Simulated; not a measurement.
# MnGa2S4Se, r2SCAN: a self-consistent calculation at fixed positions

Program: an electronic-structure code (development build), plane waves with its own PAW datasets. The cell is a crystal's, with a point defect. It was generated, and needn't be a real material.

## Input

Lengths are in Å, energies in eV and positions fractional. Keys for the starting density, mixing and convergence are left out.

```yaml
crystal:
  lattice:
    - [3.953, -0.01759, 0.020281]
    - [-1.991733, 3.435349, 0.019457]
    - [0.066914, 0.11276, 13.047862]
  atoms:
    - { symbol: Mn, position: [0.979239, 0.98389, 0.502756] }
    - { symbol: Ga, position: [0.34859, 0.686472, 0.209005] }
    - { symbol: Ga, position: [0.656818, 0.325742, 0.795478] }
    - { symbol: S, position: [0.324483, 0.662342, 0.869622] }
    - { symbol: S, position: [0.659929, 0.330079, 0.136498] }
    - { symbol: S, position: [0.342634, 0.67528, 0.39597] }
    - { symbol: S, position: [0.683543, 0.342291, 0.606816] }
    - { symbol: Se, position: [0.928054, 0.052459, 0.988391] }
kpoints:
  mp_grid: { grid: [5, 5, 2], shift: [0.5, 0.5, 0.5] }
magnetization:
  spin_polarized: false
scf:
  occupations: { method: fermi_dirac }
  lower_state_search: "off"
hamiltonian:
  pseudopotentials: { kind: paw }
  xc: r2scan
total_charge: -1
basis:
  ecutwfc: 500
```

## Result

- Free energy: -20578.2098 eV per cell, -2572.2762 eV per atom (its zero depends on the PAW datasets)
- Energy extrapolated to zero smearing: -20578.0392 eV per cell
- Valence electrons: 82
- k-points at the start of the run: 25
- Spin: not polarised

Electrons near each atom are the smooth valence density's integral over a sphere (radii in Å: Mn 1.40, Ga 1.40, S 1.32, Se 1.40). The spheres may overlap, only waves up to 11 Å⁻¹ are summed, and the values aren't ionic charges.

| Atom | Electrons |
|---|---|
| Mn 1 | 13.98 |
| Ga 2 | 11.93 |
| Ga 3 | 11.94 |
| S 4 | 5.36 |
| S 5 | 5.32 |
| S 6 | 5.28 |
| S 7 | 5.28 |
| Se 8 | 14.97 |

Long-wave Fourier components of the smooth valence density, as its integral over the cell times exp(-iG·r), in electrons:

| h k l | d, Å | Re | Im |
|---|---|---|---|
| 0 0 1 | 13.046 | 6.32 | 1.24 |
| 0 0 2 | 6.523 | 9.46 | 2.23 |
| 0 0 3 | 4.349 | -18.0 | 4.41 |
| 1 -1 0 | 3.437 | 3.18 | 8.38 |
| 0 1 0 | 3.426 | 7.66 | -2.33 |
| 1 0 0 | 3.411 | 4.51 | 6.92 |
| 0 1 1 | 3.328 | 14.4 | -5.01 |
| 1 -1 1 | 3.324 | 9.60 | 8.34 |
| 1 -1 -1 | 3.324 | -19.3 | 6.49 |
| 1 0 1 | 3.314 | -17.8 | 5.32 |
| 0 1 -1 | 3.300 | -17.8 | -5.31 |
| 1 0 -1 | 3.286 | 11.7 | 1.78 |
| 0 0 4 | 3.261 | 19.4 | 2.64 |
| 0 1 2 | 3.055 | 27.0 | -1.81 |

This state isn't known to be the ground state.
